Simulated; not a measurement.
# S2C6, r2SCAN: a self-consistent calculation at fixed positions

Program: an electronic-structure code (development build), plane waves with its own PAW datasets. The cell is a known structure type with other elements put in, at an estimated volume, with no exact symmetry. It was generated, and needn't be a real material.

## Input

Lengths are in Å, energies in eV and positions fractional. Keys for the starting density, mixing and convergence are left out.

```yaml
crystal:
  lattice:
    - [4.19754262, -0.00884855, -0.00143658]
    - [-0.00884855, 4.19533274, 0.00138456]
    - [-0.00143658, 0.00138456, 4.19617408]
  atoms:
    - { symbol: S, position: [0.996504, 0.979007, 0.01286] }
    - { symbol: S, position: [0.498331, 0.495278, 0.524858] }
    - { symbol: C, position: [0.254107, 0.010165, 0.491438] }
    - { symbol: C, position: [0.4878, 0.756869, 0.995409] }
    - { symbol: C, position: [0.754276, 0.0229, 0.488858] }
    - { symbol: C, position: [0.494101, 0.269243, 0.994323] }
    - { symbol: C, position: [0.994373, 0.493537, 0.734609] }
    - { symbol: C, position: [0.014578, 0.486124, 0.222328] }
kpoints:
  mp_grid: { grid: [4, 4, 4], shift: [0.5, 0.0, 0.0] }
magnetization:
  spin_polarized: false
scf:
  occupations: { method: fermi_dirac }
  lower_state_search: "off"
hamiltonian:
  pseudopotentials: { kind: paw }
  xc: r2scan
basis:
  ecutwfc: 500
```

## Result

- Free energy: -3289.5313 eV per cell, -411.1914 eV per atom (its zero depends on the PAW datasets)
- Energy extrapolated to zero smearing: -3289.4866 eV per cell
- Valence electrons: 36
- k-points at the start of the run: 32
- Spin: not polarised

Electrons near each atom are the smooth valence density's integral over a sphere (radii in Å: S 1.32, C 1.06). The spheres may overlap, only waves up to 11 Å⁻¹ are summed, and the values aren't ionic charges.

| Atom | Electrons |
|---|---|
| S 1 | 5.34 |
| S 2 | 5.36 |
| C 3 | 3.27 |
| C 4 | 3.30 |
| C 5 | 3.28 |
| C 6 | 3.29 |
| C 7 | 3.29 |
| C 8 | 3.28 |

Long-wave Fourier components of the smooth valence density, as its integral over the cell times exp(-iG·r), in electrons:

| h k l | d, Å | Re | Im |
|---|---|---|---|
| 1 0 0 | 4.197 | 0.00 | -0.44 |
| 0 0 1 | 4.196 | 0.25 | 0.14 |
| 0 1 0 | 4.195 | -0.26 | -0.55 |
| 1 -1 0 | 2.974 | 0.46 | 0.08 |
| 1 0 -1 | 2.969 | 0.85 | 0.46 |
| 0 1 1 | 2.968 | 0.12 | -0.04 |
| 1 0 1 | 2.967 | 0.42 | -0.86 |
| 0 1 -1 | 2.966 | 0.28 | 1.67 |
| 1 1 0 | 2.961 | 0.89 | 0.28 |
| 1 -1 -1 | 2.427 | -0.22 | -0.16 |
| 1 -1 1 | 2.425 | 0.37 | 0.02 |
| 1 1 -1 | 2.419 | -0.22 | 0.09 |
| 1 1 1 | 2.419 | 0.09 | 0.30 |
| 2 0 0 | 2.099 | 4.37 | 0.33 |

This state isn't known to be the ground state.
